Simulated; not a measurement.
# K2Au4N8, a composed functional: a self-consistent calculation at fixed positions

Program: an electronic-structure code (development build), plane waves with its own PAW datasets. The cell is a known structure type with other elements put in, then strained and with its atoms displaced. It was generated, and needn't be a real material.

## Input

Lengths are in Å, energies in eV and positions fractional. Keys for the starting density, mixing and convergence are left out.

```yaml
crystal:
  lattice:
    - [0.208385, 5.976036, -0.178546]
    - [6.248386, 0.208385, 0.102091]
    - [3.147003, 3.23454, -5.174239]
  atoms:
    - { symbol: K, position: [0.437631, 0.144448, 0.711759] }
    - { symbol: K, position: [0.645429, 0.841343, 0.250508] }
    - { symbol: Au, position: [0.531909, 0.506618, 0.956792] }
    - { symbol: Au, position: [0.990325, 0.489444, 0.506893] }
    - { symbol: Au, position: [0.938409, 0.512065, 0.033114] }
    - { symbol: Au, position: [0.964852, 0.998487, 0.518967] }
    - { symbol: "N", position: [0.359618, 0.488548, 0.323413] }
    - { symbol: "N", position: [0.965518, 0.305577, 0.857001] }
    - { symbol: "N", position: [0.832245, 0.165647, 0.361786] }
    - { symbol: "N", position: [0.656359, 0.829318, 0.859715] }
    - { symbol: "N", position: [0.672195, 0.513173, 0.667166] }
    - { symbol: "N", position: [0.03751, 0.691696, 0.151327] }
    - { symbol: "N", position: [0.185721, 0.825591, 0.634212] }
    - { symbol: "N", position: [0.346827, 0.144407, 0.156471] }
kpoints:
  mp_grid: { grid: [4, 4, 4], shift: [0.0, 0.0, 0.5] }
magnetization:
  spin_polarized: false
scf:
  occupations: { method: fermi_dirac, width: 0.0727 }
  lower_state_search: "off"
hamiltonian:
  pseudopotentials: { kind: paw }
  xc: { exchange: { slater: 0.6, pbe: 0.4 }, correlation: lyp }
basis:
  ecutwfc: 420
```

## Result

- Free energy: -57606.2761 eV per cell, -4114.7340 eV per atom (its zero depends on the PAW datasets)
- Energy extrapolated to zero smearing: -57606.1768 eV per cell
- Valence electrons: 134
- k-points at the start of the run: 32
- Spin: not polarised

Electrons near each atom are the smooth valence density's integral over a sphere (radii in Å: K 1.40, Au 1.40, N 1.02). The spheres may overlap, only waves up to 11 Å⁻¹ are summed, and the values aren't ionic charges.

| Atom | Electrons |
|---|---|
| K 1 | 8.04 |
| K 2 | 8.04 |
| Au 3 | 18.96 |
| Au 4 | 19.02 |
| Au 5 | 18.21 |
| Au 6 | 19.29 |
| N 7 | 4.72 |
| N 8 | 4.59 |
| N 9 | 5.30 |
| N 10 | 4.94 |
| N 11 | 5.58 |
| N 12 | 4.74 |
| N 13 | 4.64 |
| N 14 | 4.56 |

Long-wave Fourier components of the smooth valence density, as its integral over the cell times exp(-iG·r), in electrons:

| h k l | d, Å | Re | Im |
|---|---|---|---|
| 0 1 0 | 5.412 | -26.3 | 1.92 |
| 1 0 1 | 5.290 | -27.6 | -0.97 |
| 0 1 1 | 5.246 | -23.2 | 4.22 |
| 0 0 1 | 5.127 | -1.72 | 2.65 |
| 1 0 0 | 5.024 | 21.6 | 16.4 |
| 1 1 1 | 4.465 | -1.88 | -1.79 |
| 1 -1 0 | 4.165 | 0.33 | -5.97 |
| 1 1 2 | 3.400 | 11.4 | 4.57 |
| 1 -1 1 | 3.341 | 10.2 | -5.38 |
| 1 1 0 | 3.336 | -7.77 | -4.52 |
| 1 -1 -1 | 3.135 | -6.76 | -10.8 |
| 0 2 1 | 3.117 | -8.09 | -0.57 |
| 1 0 2 | 3.044 | 23.4 | -4.35 |
| 0 1 -1 | 3.043 | -25.3 | 3.17 |

This state isn't known to be the ground state.
